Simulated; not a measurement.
# Cd2F4Zn, r2SCAN: a self-consistent calculation at fixed positions

Program: an electronic-structure code (development build), plane waves with its own PAW datasets. The cell is a known structure type with other elements put in, at an estimated volume. It was generated, and needn't be a real material.

## Input

Lengths are in Å, energies in eV and positions fractional. Keys for the starting density, mixing and convergence are left out.

```yaml
crystal:
  lattice:
    - [0.0, 3.812962, 0.0]
    - [3.812962, 0.0, 0.0]
    - [1.906481, 1.906481, -6.158714]
  atoms:
    - { symbol: Cd, position: [0.3538, 0.3538, 0.2924] }
    - { symbol: Cd, position: [0.6462, 0.6462, 0.7076] }
    - { symbol: F, position: [0.0, 0.5, 0.0] }
    - { symbol: F, position: [0.5, 0.0, 0.0] }
    - { symbol: Zn, position: [0.0, 0.0, 0.0] }
    - { symbol: F, position: [0.1546, 0.1546, 0.6908] }
    - { symbol: F, position: [0.8454, 0.8454, 0.3092] }
kpoints:
  mp_grid: { grid: [5, 5, 3], shift: [0.0, 0.0, 0.0] }
magnetization:
  spin_polarized: false
scf:
  occupations: { method: fermi_dirac }
  lower_state_search: "off"
hamiltonian:
  pseudopotentials: { kind: paw }
  xc: r2scan
basis:
  ecutwfc: 500
```

## Result

- Free energy: -23101.5848 eV per cell, -3300.2264 eV per atom (its zero depends on the PAW datasets)
- Energy extrapolated to zero smearing: -23101.5604 eV per cell
- Valence electrons: 80
- k-points at the start of the run: 24
- Spin: not polarised

Electrons near each atom are the smooth valence density's integral over a sphere (radii in Å: Cd 1.40, F 0.96, Zn 1.40). The spheres may overlap, only waves up to 11 Å⁻¹ are summed, and the values aren't ionic charges.

| Atom | Electrons |
|---|---|
| Cd 1 | 18.50 |
| Cd 2 | 18.50 |
| F 3 | 6.81 |
| F 4 | 6.81 |
| Zn 5 | 12.64 |
| F 6 | 6.74 |
| F 7 | 6.74 |

Long-wave Fourier components of the smooth valence density, as its integral over the cell times exp(-iG·r), in electrons:

| h k l | d, Å | Re | Im |
|---|---|---|---|
| 0 0 1 | 6.159 | 9.70 | 0.00 |
| 0 1 0 | 3.642 | -2.28 | 0.00 |
| 0 1 1 | 3.642 | -2.28 | 0.00 |
| 1 0 0 | 3.642 | -2.28 | 0.00 |
| 1 0 1 | 3.642 | -2.28 | 0.00 |
| 0 0 2 | 3.079 | -12.1 | 0.00 |
| 0 1 2 | 2.794 | 21.6 | 0.00 |
| 0 1 -1 | 2.794 | 21.6 | 0.00 |
| 1 0 2 | 2.794 | 21.6 | 0.00 |
| 1 0 -1 | 2.794 | 21.6 | 0.00 |
| 1 1 1 | 2.696 | 32.9 | 0.00 |
| 1 -1 0 | 2.696 | 32.9 | 0.00 |
| 1 1 0 | 2.470 | -11.8 | 0.00 |
| 1 1 2 | 2.470 | -11.8 | 0.00 |

This state isn't known to be the ground state.
